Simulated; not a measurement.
# Rb3BrN, PBE with spin-orbit coupling: a self-consistent calculation at fixed positions

Program: an electronic-structure code (development build), plane waves with its own PAW datasets. The cell is a known structure type with other elements put in, at an estimated volume, with no exact symmetry. It was generated, and needn't be a real material.

## Input

Lengths are in Å, energies in eV and positions fractional. Keys for the starting density, mixing and convergence are left out.

```yaml
crystal:
  lattice:
    - [5.43211225, 0.03775283, 0.04040873]
    - [0.03775283, 5.72868816, 0.01415325]
    - [0.04040873, 0.01415325, 5.59725553]
  atoms:
    - { symbol: Rb, position: [0.456031, 0.476903, 0.997531] }
    - { symbol: Rb, position: [0.007689, 0.516558, 0.50591] }
    - { symbol: Rb, position: [0.539937, 0.001671, 0.579019] }
    - { symbol: Br, position: [0.01371, 0.009751, 0.965827] }
    - { symbol: "N", position: [0.504198, 0.464229, 0.504499] }
kpoints:
  mp_grid: { grid: [4, 3, 3], shift: [0.5, 0.0, 0.5] }
magnetization:
  noncollinear: true
  spin_orbit: true
scf:
  occupations: { method: fermi_dirac }
hamiltonian:
  pseudopotentials: { kind: paw_fr }
  xc: pbe
basis:
  ecutwfc: 420
```

## Result

- Free energy: -12972.1316 eV per cell, -2594.4263 eV per atom (its zero depends on the PAW datasets)
- Energy extrapolated to zero smearing: -12972.0503 eV per cell
- Valence electrons: 39
- k-points at the start of the run: 18
- Spin: spinor wavefunctions, with every site's spin moment under 0.01 μB

Electrons near each atom are the smooth valence density's integral over a sphere (radii in Å: Rb 1.40, Br 1.40, N 1.02). The spheres may overlap, only waves up to 11 Å⁻¹ are summed, and the values aren't ionic charges.

| Atom | Electrons |
|---|---|
| Rb 1 | 7.50 |
| Rb 2 | 7.50 |
| Rb 3 | 7.50 |
| Br 4 | 6.07 |
| N 5 | 4.49 |

Long-wave Fourier components of the smooth valence density, as its integral over the cell times exp(-iG·r), in electrons:

| h k l | d, Å | Re | Im |
|---|---|---|---|
| 0 1 0 | 5.728 | -6.00 | -1.79 |
| 0 0 1 | 5.597 | -5.52 | 4.99 |
| 1 0 0 | 5.431 | -5.77 | -0.84 |
| 0 1 1 | 4.013 | 3.76 | 2.55 |
| 0 1 -1 | 3.994 | 3.57 | -3.87 |
| 1 1 0 | 3.968 | 2.80 | 4.76 |
| 1 0 1 | 3.926 | 1.87 | -4.56 |
| 1 -1 0 | 3.915 | 3.13 | 0.58 |
| 1 0 -1 | 3.869 | 2.92 | -1.29 |
| 1 1 1 | 3.259 | 11.8 | -2.48 |
| 1 -1 1 | 3.219 | 12.1 | -0.68 |
| 1 1 -1 | 3.216 | 12.6 | 0.38 |
| 1 -1 -1 | 3.197 | 13.0 | 2.12 |
| 0 2 0 | 2.864 | 17.0 | 1.35 |

A later search on this cell and these settings reached a state 29 meV per atom lower, so the state above isn't the ground state.
